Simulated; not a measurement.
# As2Zn2Na4, PBE: a self-consistent calculation at fixed positions

Program: an electronic-structure code (development build), plane waves with its own PAW datasets. The cell is a known structure type with other elements put in, then strained and with its atoms displaced. It was generated, and needn't be a real material.

## Input

Lengths are in Å, energies in eV and positions fractional. Keys for the starting density, mixing and convergence are left out.

```yaml
crystal:
  lattice:
    - [4.718863, 4.028235, -0.017353]
    - [4.626853, -3.914246, 0.159914]
    - [-0.085302, 0.131406, -5.563544]
  atoms:
    - { symbol: As, position: [0.791073, 0.231632, 0.75445] }
    - { symbol: As, position: [0.223358, 0.763905, 0.231451] }
    - { symbol: Zn, position: [0.503306, 0.506869, 0.019691] }
    - { symbol: Zn, position: [0.502828, 0.494074, 0.483756] }
    - { symbol: Na, position: [0.306488, 0.038645, 0.756005] }
    - { symbol: Na, position: [0.679849, 0.974543, 0.264627] }
    - { symbol: Na, position: [0.019024, 0.336009, 0.227571] }
    - { symbol: Na, position: [0.950472, 0.670493, 0.744901] }
kpoints:
  mp_grid: { grid: [3, 3, 3], shift: [0.0, 0.0, 0.5] }
magnetization:
  spin_polarized: false
scf:
  occupations: { method: fermi_dirac }
  lower_state_search: "off"
hamiltonian:
  pseudopotentials: { kind: paw }
  xc: pbe
basis:
  ecutwfc: 420
```

## Result

- Free energy: -22297.6774 eV per cell, -2787.2097 eV per atom (its zero depends on the PAW datasets)
- Energy extrapolated to zero smearing: -22297.6018 eV per cell
- Valence electrons: 90
- k-points at the start of the run: 14
- Spin: not polarised

Electrons near each atom are the smooth valence density's integral over a sphere (radii in Å: As 1.40, Zn 1.40, Na 1.40). The spheres may overlap, only waves up to 11 Å⁻¹ are summed, and the values aren't ionic charges.

| Atom | Electrons |
|---|---|
| As 1 | 13.89 |
| As 2 | 13.95 |
| Zn 3 | 11.19 |
| Zn 4 | 11.07 |
| Na 5 | 8.20 |
| Na 6 | 8.21 |
| Na 7 | 8.23 |
| Na 8 | 8.22 |

Long-wave Fourier components of the smooth valence density, as its integral over the cell times exp(-iG·r), in electrons:

| h k l | d, Å | Re | Im |
|---|---|---|---|
| 1 0 0 | 6.123 | -6.44 | 1.44 |
| 0 1 0 | 5.974 | -11.0 | -0.43 |
| 0 0 1 | 5.557 | 2.33 | -2.24 |
| 1 1 0 | 4.670 | 26.4 | -2.03 |
| 0 1 -1 | 4.186 | -14.7 | -2.12 |
| 1 0 1 | 4.147 | -11.5 | 1.53 |
| 1 0 -1 | 4.084 | 14.2 | -5.71 |
| 1 -1 0 | 3.967 | -10.5 | 0.25 |
| 0 1 1 | 3.962 | 13.1 | 3.19 |
| 1 1 -1 | 3.632 | -2.33 | 0.54 |
| 1 1 1 | 3.521 | 4.97 | -5.30 |
| 1 -1 1 | 3.302 | 18.1 | 1.67 |
| 1 -1 -1 | 3.160 | -21.2 | -0.23 |
| 2 0 0 | 3.061 | 1.11 | 2.53 |

This state isn't known to be the ground state.
